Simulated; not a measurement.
# Cu2O2, r2SCAN: a self-consistent calculation at fixed positions

Program: an electronic-structure code (development build), plane waves with its own PAW datasets. The cell is a known structure type with other elements put in, at an estimated volume. It was generated, and needn't be a real material.

## Input

Lengths are in Å, energies in eV and positions fractional. Keys for the starting density, mixing and convergence are left out.

```yaml
crystal:
  lattice:
    - [2.27138351, 2.27138351, 0.0]
    - [-2.27138351, 2.27138351, 0.0]
    - [0.0, 0.0, 4.54276701]
  atoms:
    - { symbol: Cu, position: [0.0, 0.0, 0.0], spin: 1.0 }
    - { symbol: Cu, position: [0.5, 0.5, 0.5], spin: -1.0 }
    - { symbol: O, position: [0.5, 0.0, 0.25] }
    - { symbol: O, position: [0.0, 0.5, 0.75] }
kpoints:
  mp_grid: { grid: [6, 6, 4], shift: [0.5, 0.5, 0.5] }
magnetization:
  spin_polarized: true
scf:
  occupations: { method: gaussian, width: 0.0198 }
hamiltonian:
  pseudopotentials: { kind: paw }
  xc: r2scan
basis:
  ecutwfc: 500
```

## Result

- Free energy: -14396.5474 eV per cell, -3599.1369 eV per atom (its zero depends on the PAW datasets)
- Energy extrapolated to zero smearing: -14396.5466 eV per cell
- Valence electrons: 50
- k-points at the start of the run: 12
- Spin: collinear
- Total spin moment of the cell: about -1.9 μB

Electrons near each atom are the smooth valence density's integral over a sphere (radii in Å: Cu 1.40, O 0.95). The spheres may overlap, only waves up to 11 Å⁻¹ are summed, and the values aren't ionic charges. The spin moments are the program's own, from other spheres that don't overlap.

| Atom | Electrons | Spin moment, μB |
|---|---|---|
| Cu 1 | 18.94 | -0.60 |
| Cu 2 | 18.94 | -0.60 |
| O 3 | 5.68 | -0.34 |
| O 4 | 5.68 | -0.34 |

Long-wave Fourier components of the smooth valence density, as its integral over the cell times exp(-iG·r), in electrons:

| h k l | d, Å | Re | Im |
|---|---|---|---|
| 0 1 1 | 2.623 | 27.1 | -8.12 |
| 0 1 -1 | 2.623 | 27.1 | 8.12 |
| 1 0 1 | 2.623 | 27.1 | 8.12 |
| 1 0 -1 | 2.623 | 27.1 | -8.12 |
| 1 1 0 | 2.271 | 18.0 | 0.00 |
| 1 -1 0 | 2.271 | 18.0 | 0.00 |
| 0 0 2 | 2.271 | 18.0 | 0.00 |
| 0 2 0 | 1.606 | 22.8 | 0.00 |
| 2 0 0 | 1.606 | 22.8 | 0.00 |
| 1 1 2 | 1.606 | 22.8 | 0.00 |
| 1 1 -2 | 1.606 | 22.8 | 0.00 |
| 1 -1 2 | 1.606 | 22.8 | 0.00 |
| 1 -1 -2 | 1.606 | 22.8 | 0.00 |
| 1 2 1 | 1.370 | 15.4 | 2.82 |

This state isn't known to be the ground state.
